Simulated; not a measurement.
# TmSb, r2SCAN: a self-consistent calculation at fixed positions

Program: an electronic-structure code (development build), plane waves with its own PAW datasets. The cell is a known structure type with other elements put in, then strained and with its atoms displaced. It was generated, and needn't be a real material.

## Input

Lengths are in Å, energies in eV and positions fractional. Keys for the starting density, mixing and convergence are left out.

```yaml
crystal:
  lattice:
    - [-0.034645, 3.098047, 3.054591]
    - [2.981713, -0.006481, 3.026426]
    - [3.041137, 3.129306, -0.065904]
  atoms:
    - { symbol: Tm, position: [0.019237, 0.977792, 0.02499] }
    - { symbol: Sb, position: [0.543774, 0.463583, 0.507105] }
kpoints:
  mp_grid: { grid: [5, 5, 5], shift: [0.0, 0.0, 0.0] }
magnetization:
  spin_polarized: false
scf:
  occupations: { method: tetrahedron }
  lower_state_search: standard
hamiltonian:
  pseudopotentials: { kind: paw }
  xc: r2scan
basis:
  ecutwfc: 500
```

## Result

- Free energy: -19423.1093 eV per cell, -9711.5547 eV per atom (its zero depends on the PAW datasets)
- Valence electrons: 38
- k-points at the start of the run: 63
- Spin: not polarised

Electrons near each atom are the smooth valence density's integral over a sphere (radii in Å: Tm 1.40, Sb 1.40). The spheres may overlap, only waves up to 11 Å⁻¹ are summed, and the values aren't ionic charges.

| Atom | Electrons |
|---|---|
| Tm 1 | 20.84 |
| Sb 2 | 13.31 |

Long-wave Fourier components of the smooth valence density, as its integral over the cell times exp(-iG·r), in electrons:

| h k l | d, Å | Re | Im |
|---|---|---|---|
| 0 0 1 | 3.608 | 6.80 | -2.25 |
| 1 0 0 | 3.560 | 7.26 | 0.70 |
| 0 1 0 | 3.515 | 7.09 | 0.08 |
| 1 1 1 | 3.506 | 6.87 | -1.44 |
| 1 0 1 | 3.117 | 24.2 | -7.31 |
| 1 1 0 | 3.072 | 25.0 | -0.12 |
| 0 1 1 | 3.028 | 24.6 | 1.37 |
| 0 1 -1 | 2.201 | 18.4 | 5.47 |
| 1 0 -1 | 2.190 | 18.9 | -1.02 |
| 1 1 2 | 2.180 | 18.4 | -4.54 |
| 2 1 1 | 2.175 | 18.2 | -5.52 |
| 1 -1 0 | 2.163 | 17.7 | -6.30 |
| 1 2 1 | 2.124 | 18.5 | 0.87 |
| 1 0 2 | 1.888 | 4.96 | -2.74 |

This state isn't known to be the ground state.
